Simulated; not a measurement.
# TiKRb2F6, PBE: a self-consistent calculation at fixed positions

Program: an electronic-structure code (development build), plane waves with its own PAW datasets. The cell is a known structure type with other elements put in, then strained and with its atoms displaced. It was generated, and needn't be a real material.

## Input

Lengths are in Å, energies in eV and positions fractional. Keys for the starting density, mixing and convergence are left out.

```yaml
crystal:
  lattice:
    - [-0.010321, 4.350196, 4.371057]
    - [4.34352, 0.010734, 4.350002]
    - [4.349797, 4.335417, 0.004458]
  atoms:
    - { symbol: Ti, position: [0.970959, 0.999297, 0.042346] }
    - { symbol: K, position: [0.482858, 0.484062, 0.507324] }
    - { symbol: Rb, position: [0.263669, 0.239219, 0.25112] }
    - { symbol: Rb, position: [0.763482, 0.768273, 0.724752] }
    - { symbol: F, position: [0.79393, 0.207566, 0.227321] }
    - { symbol: F, position: [0.228936, 0.749675, 0.248337] }
    - { symbol: F, position: [0.222992, 0.792346, 0.780668] }
    - { symbol: F, position: [0.784142, 0.197996, 0.766418] }
    - { symbol: F, position: [0.206179, 0.231131, 0.797236] }
    - { symbol: F, position: [0.785236, 0.738839, 0.25381] }
kpoints:
  mp_grid: { grid: [4, 4, 4], shift: [0.0, 0.5, 0.0] }
magnetization:
  spin_polarized: false
scf:
  occupations: { method: fermi_dirac }
  lower_state_search: "off"
hamiltonian:
  pseudopotentials: { kind: paw }
  xc: pbe
basis:
  ecutwfc: 420
```

## Result

- Free energy: -15434.7184 eV per cell, -1543.4718 eV per atom (its zero depends on the PAW datasets)
- Energy extrapolated to zero smearing: -15434.5987 eV per cell
- Valence electrons: 81
- k-points at the start of the run: 32
- Spin: not polarised

Electrons near each atom are the smooth valence density's integral over a sphere (radii in Å: Ti 1.40, K 1.40, Rb 1.40, F 0.96). The spheres may overlap, only waves up to 11 Å⁻¹ are summed, and the values aren't ionic charges.

| Atom | Electrons |
|---|---|
| Ti 1 | 12.06 |
| K 2 | 8.06 |
| Rb 3 | 7.45 |
| Rb 4 | 7.46 |
| F 5 | 6.82 |
| F 6 | 6.73 |
| F 7 | 6.71 |
| F 8 | 6.71 |
| F 9 | 6.73 |
| F 10 | 6.73 |

Long-wave Fourier components of the smooth valence density, as the integral over the cell of the density times exp(-iG·r), in electrons:

| h k l | d, Å | Re | Im |
|---|---|---|---|
| 1 0 0 | 5.040 | 10.7 | 0.69 |
| 1 1 1 | 5.024 | 7.84 | -2.00 |
| 0 0 1 | 5.017 | 5.76 | -2.48 |
| 0 1 0 | 5.007 | 9.55 | -0.23 |
| 1 1 0 | 4.358 | 16.6 | 3.72 |
| 0 1 1 | 4.352 | 17.1 | -1.62 |
| 1 0 1 | 4.337 | 16.5 | -1.83 |
| 1 0 -1 | 3.085 | 10.9 | 1.01 |
| 2 1 1 | 3.083 | 10.7 | -0.62 |
| 1 2 1 | 3.074 | 10.8 | 3.17 |
| 1 -1 0 | 3.074 | 11.7 | 2.76 |
| 1 1 2 | 3.071 | 10.2 | -3.02 |
| 0 1 -1 | 3.065 | 10.4 | -2.92 |
| 2 1 0 | 2.634 | -0.18 | 0.30 |

This state isn't known to be the ground state.
